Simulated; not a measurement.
# Sn3O4Se3P, r2SCAN with spin-orbit coupling: a self-consistent calculation at fixed positions

Program: an electronic-structure code (development build), plane waves with its own PAW datasets. The cell is a known structure type with other elements put in, at an estimated volume. It was generated, and needn't be a real material.

## Input

Lengths are in Å, energies in eV and positions fractional. Keys for the starting density, mixing and convergence are left out.

```yaml
crystal:
  lattice:
    - [6.515938, 3.761975, 1.716354]
    - [-6.515938, 3.761975, 1.716354]
    - [0.0, -7.52396, 1.716354]
  atoms:
    - { symbol: Sn, position: [0.6333, 0.6295, 0.2732] }
    - { symbol: Sn, position: [0.2732, 0.6333, 0.6295] }
    - { symbol: Sn, position: [0.6295, 0.2732, 0.6333] }
    - { symbol: O, position: [0.183, 0.181, 0.978] }
    - { symbol: O, position: [0.978, 0.183, 0.181] }
    - { symbol: O, position: [0.181, 0.978, 0.183] }
    - { symbol: Se, position: [0.363, 0.488, 0.824] }
    - { symbol: Se, position: [0.824, 0.363, 0.488] }
    - { symbol: Se, position: [0.488, 0.824, 0.363] }
    - { symbol: O, position: [0.648, 0.648, 0.648] }
    - { symbol: P, position: [0.0, 0.0, 0.0] }
kpoints:
  mp_grid: { grid: [4, 4, 4], shift: [0.0, 0.0, 0.0] }
magnetization:
  noncollinear: true
  spin_orbit: true
scf:
  occupations: { method: fermi_dirac, width: 0.082 }
hamiltonian:
  pseudopotentials: { kind: paw_fr }
  xc: r2scan
basis:
  ecutwfc: 500
```

## Result

- Free energy: -37538.3051 eV per cell, -3412.5732 eV per atom (its zero depends on the PAW datasets)
- Energy extrapolated to zero smearing: -37538.2442 eV per cell
- Valence electrons: 119
- k-points at the start of the run: 14
- Spin: spinor wavefunctions, with every site's spin moment under 0.01 μB

Electrons near each atom are the smooth valence density's integral over a sphere (radii in Å: Sn 1.40, O 0.95, Se 1.40, P 1.39). The spheres may overlap, only waves up to 11 Å⁻¹ are summed, and the values aren't ionic charges.

| Atom | Electrons |
|---|---|
| Sn 1 | 12.24 |
| Sn 2 | 12.24 |
| Sn 3 | 12.24 |
| O 4 | 5.75 |
| O 5 | 5.75 |
| O 6 | 5.75 |
| Se 7 | 15.20 |
| Se 8 | 15.20 |
| Se 9 | 15.20 |
| O 10 | 5.58 |
| P 11 | 7.20 |

Long-wave Fourier components of the smooth valence density, as its integral over the cell times exp(-iG·r), in electrons:

| h k l | d, Å | Re | Im |
|---|---|---|---|
| 1 0 -1 | 6.516 | 4.07 | -18.7 |
| 0 1 -1 | 6.516 | 4.07 | 18.7 |
| 1 -1 0 | 6.516 | 4.07 | 18.7 |
| 0 0 1 | 4.684 | -22.5 | 1.17 |
| 0 1 0 | 4.684 | -22.5 | 1.17 |
| 1 0 0 | 4.684 | -22.5 | 1.17 |
| 1 1 -1 | 3.804 | 32.3 | -2.66 |
| 1 -1 -1 | 3.804 | 32.3 | 2.66 |
| 1 -1 1 | 3.804 | 32.3 | -2.66 |
| 1 1 -2 | 3.762 | -12.0 | 13.5 |
| 1 -2 1 | 3.762 | -12.0 | 13.5 |
| 2 -1 -1 | 3.762 | -12.0 | -13.5 |
| 0 1 -2 | 3.285 | 15.0 | -16.2 |
| 1 0 -2 | 3.285 | 13.4 | 19.3 |

This state isn't known to be the ground state.
